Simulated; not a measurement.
# Na2W2Se4, PBE +U: a self-consistent calculation at fixed positions

Program: an electronic-structure code (development build), plane waves with its own PAW datasets. The cell is a known structure type with other elements put in, at an estimated volume. It was generated, and needn't be a real material.

## Input

Lengths are in Å, energies in eV and positions fractional. Keys for the starting density, mixing and convergence are left out.

```yaml
crystal:
  lattice:
    - [1.91897063, 1.10791573, 6.93660381]
    - [-1.91897063, 3.32374819, 0.0]
    - [1.91897063, 5.53958066, -6.93660381]
  symmetry: { detect: false, time_reversal: true }
  atoms:
    - { symbol: Na, position: [0.0, 0.5, 0.5] }
    - { symbol: Na, position: [0.5, 0.5, 0.0] }
    - { symbol: W, position: [0.0, 0.0, 0.0], spin: 1.0 }
    - { symbol: W, position: [0.5, 0.0, 0.5], spin: 1.0 }
    - { symbol: Se, position: [0.031, 0.2655, 0.2345] }
    - { symbol: Se, position: [0.531, 0.2655, 0.7345] }
    - { symbol: Se, position: [0.469, 0.7345, 0.2655] }
    - { symbol: Se, position: [0.969, 0.7345, 0.7655] }
kpoints:
  mp_grid: { grid: [3, 6, 3], shift: [0.0, 0.0, 0.5] }
magnetization:
  spin_polarized: true
scf:
  occupations: { method: fermi_dirac }
  lower_state_search: standard
hamiltonian:
  pseudopotentials: { kind: paw }
  xc: pbe
  hubbard:
    projectors: all-electron-ortho-atomic
    sites: [{ species: W, l: d, u_eff: 0.84 }]
    double_counting: amf
basis:
  ecutwfc: 420
```

## Result

- Free energy: -45621.5281 eV per cell, -5702.6910 eV per atom (its zero depends on the PAW datasets)
- Energy extrapolated to zero smearing: -45621.4940 eV per cell
- Valence electrons: 110
- k-points at the start of the run: 28
- Spin: collinear
- Total spin moment of the cell: about 0.0 μB

Electrons near each atom are the smooth valence density's integral over a sphere (radii in Å: Na 1.40, W 1.40, Se 1.40). The spheres may overlap, only waves up to 11 Å⁻¹ are summed, and the values aren't ionic charges. The spin moments are the program's own, from other spheres that don't overlap.

| Atom | Electrons | Spin moment, μB |
|---|---|---|
| Na 1 | 8.24 | -0.01 |
| Na 2 | 8.24 | 0.01 |
| W 3 | 12.28 | 1.49 |
| W 4 | 12.28 | -1.49 |
| Se 5 | 15.22 | 0.01 |
| Se 6 | 15.22 | -0.01 |
| Se 7 | 15.22 | -0.01 |
| Se 8 | 15.22 | 0.01 |

Long-wave Fourier components of the smooth valence density, as its integral over the cell times exp(-iG·r), in electrons:

| h k l | d, Å | Re | Im |
|---|---|---|---|
| 1 0 -1 | 6.937 | 24.9 | 0.00 |
| 2 0 -2 | 3.468 | -8.89 | 0.00 |
| 1 0 1 | 3.282 | -2.03 | 0.00 |
| 0 1 0 | 3.282 | -2.09 | 0.00 |
| 0 1 2 | 3.282 | -2.09 | 0.00 |
| 0 0 2 | 3.166 | -15.2 | 0.00 |
| 1 -1 -1 | 3.166 | -15.3 | 0.00 |
| 1 1 1 | 3.166 | -15.3 | 0.00 |
| 2 0 0 | 2.801 | 64.9 | 0.00 |
| 1 1 -1 | 2.801 | 64.8 | 0.00 |
| 1 -1 -3 | 2.801 | 64.8 | 0.00 |
| 1 0 -3 | 2.597 | -18.6 | 0.00 |
| 2 -1 -2 | 2.597 | -18.6 | 0.00 |
| 2 1 0 | 2.597 | -18.6 | 0.00 |

This state isn't known to be the ground state.
